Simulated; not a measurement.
# Ba2Cu3Br2O4, a composed functional +U: a self-consistent calculation at fixed positions

Program: an electronic-structure code (development build), plane waves with its own PAW datasets. The cell is a slab in vacuum. It was generated, and needn't be a real material.

## Input

Lengths are in Å, energies in eV and positions fractional. Keys for the starting density, mixing and convergence are left out.

```yaml
crystal:
  lattice:
    - [8.502025, 0.0, 0.0]
    - [1.909178, -5.368302, 0.0]
    - [0.0, 0.0, 21.6856772]
  atoms:
    - { symbol: Ba, position: [0.284838, 0.35807, 0.39196378] }
    - { symbol: Ba, position: [0.811041, 0.599853, 0.45926655] }
    - { symbol: Cu, position: [0.049539, 0.97809, 0.42325057] }
    - { symbol: Cu, position: [0.18361, 0.412863, 0.54561376] }
    - { symbol: Cu, position: [0.166878, 0.910886, 0.54732409] }
    - { symbol: Br, position: [0.608829, 0.195026, 0.48528821] }
    - { symbol: Br, position: [0.732569, 0.64283, 0.6063663] }
    - { symbol: O, position: [0.243662, 0.130254, 0.60802802] }
    - { symbol: O, position: [0.241987, 0.630619, 0.60803622] }
    - { symbol: O, position: [0.103949, 0.704541, 0.48878033] }
    - { symbol: O, position: [0.111589, 0.191995, 0.48691244] }
kpoints:
  mp_grid: { grid: [3, 4, 1], shift: [0.0, 0.0, 0.0] }
magnetization:
  spin_polarized: false
scf:
  occupations: { method: fermi_dirac }
  lower_state_search: "off"
hamiltonian:
  pseudopotentials: { kind: paw }
  xc:
    exchange: { pbe: { weight: 1.0, kappa: 0.961, mu: 0.1294 } }
    correlation: pbesol
  hubbard:
    projectors: all-electron-ortho-atomic
    sites: [{ species: Cu, l: d, u_eff: 5.38 }]
efield:
  axis: 3
  dipole_correction: true
  amplitude: -0.284
basis:
  ecutwfc: 420
```

## Result

- Free energy: -39236.3127 eV per cell, -3566.9375 eV per atom (its zero depends on the PAW datasets)
- Energy extrapolated to zero smearing: -39236.1373 eV per cell
- Valence electrons: 115
- k-points at the start of the run: 7
- Spin: not polarised

Electrons near each atom are the smooth valence density's integral over a sphere (radii in Å: Ba 1.40, Cu 1.40, Br 1.40, O 0.95). The spheres may overlap, only waves up to 11 Å⁻¹ are summed, and the values aren't ionic charges.

| Atom | Electrons |
|---|---|
| Ba 1 | 7.28 |
| Ba 2 | 7.31 |
| Cu 3 | 18.44 |
| Cu 4 | 18.70 |
| Cu 5 | 18.76 |
| Br 6 | 6.03 |
| Br 7 | 5.89 |
| O 8 | 5.29 |
| O 9 | 5.31 |
| O 10 | 5.58 |
| O 11 | 5.56 |

Eigenvalues of the Hubbard occupation matrices (for one spin):

- Cu 3 3d: 0.97 0.99 1.00 1.00 1.00
- Cu 4 3d: 0.77 0.98 0.99 0.99 1.00
- Cu 5 3d: 0.73 0.98 0.99 1.00 1.00

Long-wave Fourier components of the smooth valence density, as its integral over the cell times exp(-iG·r), in electrons:

| h k l | d, Å | Re | Im |
|---|---|---|---|
| 0 0 1 | 21.686 | -103 | 4.20 |
| 0 0 2 | 10.843 | 73.3 | -7.26 |
| 1 0 0 | 8.011 | 39.3 | -46.9 |
| 1 0 1 | 7.514 | -29.7 | 38.5 |
| 1 0 -1 | 7.514 | -43.6 | 45.6 |
| 0 0 3 | 7.229 | -36.7 | 8.50 |
| 1 0 2 | 6.443 | 15.1 | -23.5 |
| 1 0 -2 | 6.443 | 43.3 | -35.2 |
| 0 0 4 | 5.421 | 5.51 | -8.27 |
| 1 1 0 | 5.368 | 6.57 | 1.69 |
| 0 1 0 | 5.368 | 6.52 | 0.53 |
| 1 0 3 | 5.367 | 2.23 | 7.72 |
| 1 0 -3 | 5.367 | -39.5 | 19.5 |
| 1 1 1 | 5.211 | -3.24 | -7.87 |

This state isn't known to be the ground state.
